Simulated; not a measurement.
# Gd2Mg4, PBE: a self-consistent calculation at fixed positions

Program: an electronic-structure code (development build), plane waves with its own PAW datasets. The cell is strained, with displaced atoms. It was generated, and needn't be a real material.

## Input

Lengths are in Å, energies in eV and positions fractional. Keys for the starting density, mixing and convergence are left out.

```yaml
crystal:
  lattice:
    - [0.063122, 4.247957, 4.344926]
    - [4.343543, 0.053697, 4.354351]
    - [4.290583, 4.204423, 0.106656]
  atoms:
    - { symbol: Gd, position: [0.954138, 0.030658, 0.030583] }
    - { symbol: Gd, position: [0.232947, 0.258749, 0.253825] }
    - { symbol: Mg, position: [0.657934, 0.59019, 0.631866] }
    - { symbol: Mg, position: [0.125963, 0.56098, 0.660509] }
    - { symbol: Mg, position: [0.600341, 0.638106, 0.107572] }
    - { symbol: Mg, position: [0.65284, 0.118128, 0.59617] }
kpoints:
  mp_grid: { grid: [4, 4, 4], shift: [0.5, 0.0, 0.0] }
magnetization:
  spin_polarized: true
scf:
  occupations: { method: fermi_dirac, width: 0.1383 }
hamiltonian:
  pseudopotentials: { kind: paw }
  xc: pbe
basis:
  ecutwfc: 420
```

## Result

- Free energy: -26359.9612 eV per cell, -4393.3269 eV per atom (its zero depends on the PAW datasets)
- Energy extrapolated to zero smearing: -26359.7118 eV per cell
- Valence electrons: 76
- k-points at the start of the run: 32
- Spin: collinear
- Total spin moment of the cell: about 15.3 μB

Electrons near each atom are the smooth valence density's integral over a sphere (radii in Å: Gd 1.40, Mg 1.40). The spheres may overlap, only waves up to 11 Å⁻¹ are summed, and the values aren't ionic charges. The spin moments are the program's own, from other spheres that don't overlap.

| Atom | Electrons | Spin moment, μB |
|---|---|---|
| Gd 1 | 15.70 | 7.15 |
| Gd 2 | 15.67 | 7.18 |
| Mg 3 | 9.00 | 0.02 |
| Mg 4 | 8.99 | 0.01 |
| Mg 5 | 8.97 | 0.01 |
| Mg 6 | 8.99 | 0.02 |

Long-wave Fourier components of the smooth valence density, as its integral over the cell times exp(-iG·r), in electrons:

| h k l | d, Å | Re | Im |
|---|---|---|---|
| 1 1 1 | 5.004 | 4.53 | -1.71 |
| 0 1 0 | 4.920 | -1.24 | -8.41 |
| 1 0 0 | 4.908 | 4.67 | 3.08 |
| 0 0 1 | 4.841 | 2.85 | -3.81 |
| 1 1 0 | 4.294 | -1.44 | -0.12 |
| 0 1 1 | 4.284 | -0.08 | -3.92 |
| 1 0 1 | 4.199 | -2.27 | -0.07 |
| 1 2 1 | 3.075 | 19.6 | -0.68 |
| 2 1 1 | 3.037 | 20.5 | 5.36 |
| 1 1 2 | 3.002 | 20.4 | -3.15 |
| 1 -1 0 | 2.996 | 19.3 | 9.53 |
| 1 0 -1 | 2.993 | 19.0 | 0.65 |
| 0 1 -1 | 2.968 | 19.1 | 7.95 |
| 2 2 1 | 2.620 | 19.6 | -17.0 |

This state isn't known to be the ground state.
